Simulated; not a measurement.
# WCl2, a composed functional: a self-consistent calculation at fixed positions

Program: an electronic-structure code (development build), plane waves with its own PAW datasets. The cell is a known structure type with other elements put in, at an estimated volume. It was generated, and needn't be a real material.

## Input

Lengths are in Å, energies in eV and positions fractional. Keys for the starting density, mixing and convergence are left out.

```yaml
crystal:
  lattice:
    - [1.833195, 3.175182, 0.0]
    - [-1.833195, 3.175182, 0.0]
    - [-1.833195, 1.058391, 6.010644]
  atoms:
    - { symbol: W, position: [0.0, 0.0, 0.0] }
    - { symbol: Cl, position: [0.25, 0.5, 0.75] }
    - { symbol: Cl, position: [0.75, 0.5, 0.25] }
kpoints:
  mp_grid: { grid: [4, 4, 2], shift: [0, 0, 0] }
magnetization:
  spin_polarized: false
scf:
  occupations: { method: fermi_dirac }
hamiltonian:
  pseudopotentials: { kind: paw }
  xc: { exchange: pbesol, correlation: pbesol, exx: { coeff: 0.394 } }
basis:
  ecutwfc: 420
```

## Result

The hybrid ran on the mesh above. Its free energy and density were then corrected to a 6×6×3 mesh, by adding the change that a PBEsol run showed between the two meshes.

- Free energy: -12450.4320 eV per cell, -4150.1440 eV per atom (its zero depends on the PAW datasets)
- Valence electrons: 28
- k-points at the start of the run: 14
- Spin: not polarised

Electrons near each atom are the smooth valence density's integral over a sphere (radii in Å: W 1.40, Cl 1.28). The spheres may overlap, only waves up to 11 Å⁻¹ are summed, and the values aren't ionic charges.

| Atom | Electrons |
|---|---|
| W 1 | 12.06 |
| Cl 2 | 6.26 |
| Cl 3 | 6.26 |

Long-wave Fourier components of the smooth valence density, as its integral over the cell times exp(-iG·r), in electrons:

| h k l | d, Å | Re | Im |
|---|---|---|---|
| 0 0 1 | 6.011 | 11.6 | 0.00 |
| 0 1 1 | 3.127 | 7.55 | 0.00 |
| 1 0 0 | 3.127 | 7.57 | 0.00 |
| 1 1 0 | 3.127 | 7.57 | 0.00 |
| 0 0 2 | 3.005 | 0.42 | 0.00 |
| 0 1 0 | 2.995 | 0.35 | 0.00 |
| 1 0 -1 | 2.995 | 0.36 | 0.00 |
| 1 1 1 | 2.995 | 0.36 | 0.00 |
| 0 1 2 | 2.596 | 11.4 | 0.00 |
| 1 0 1 | 2.596 | 11.4 | 0.00 |
| 1 1 -1 | 2.596 | 11.4 | 0.00 |
| 0 1 -1 | 2.383 | 5.40 | 0.00 |
| 1 0 -2 | 2.383 | 5.41 | 0.00 |
| 1 1 2 | 2.383 | 5.41 | 0.00 |

This state isn't known to be the ground state.
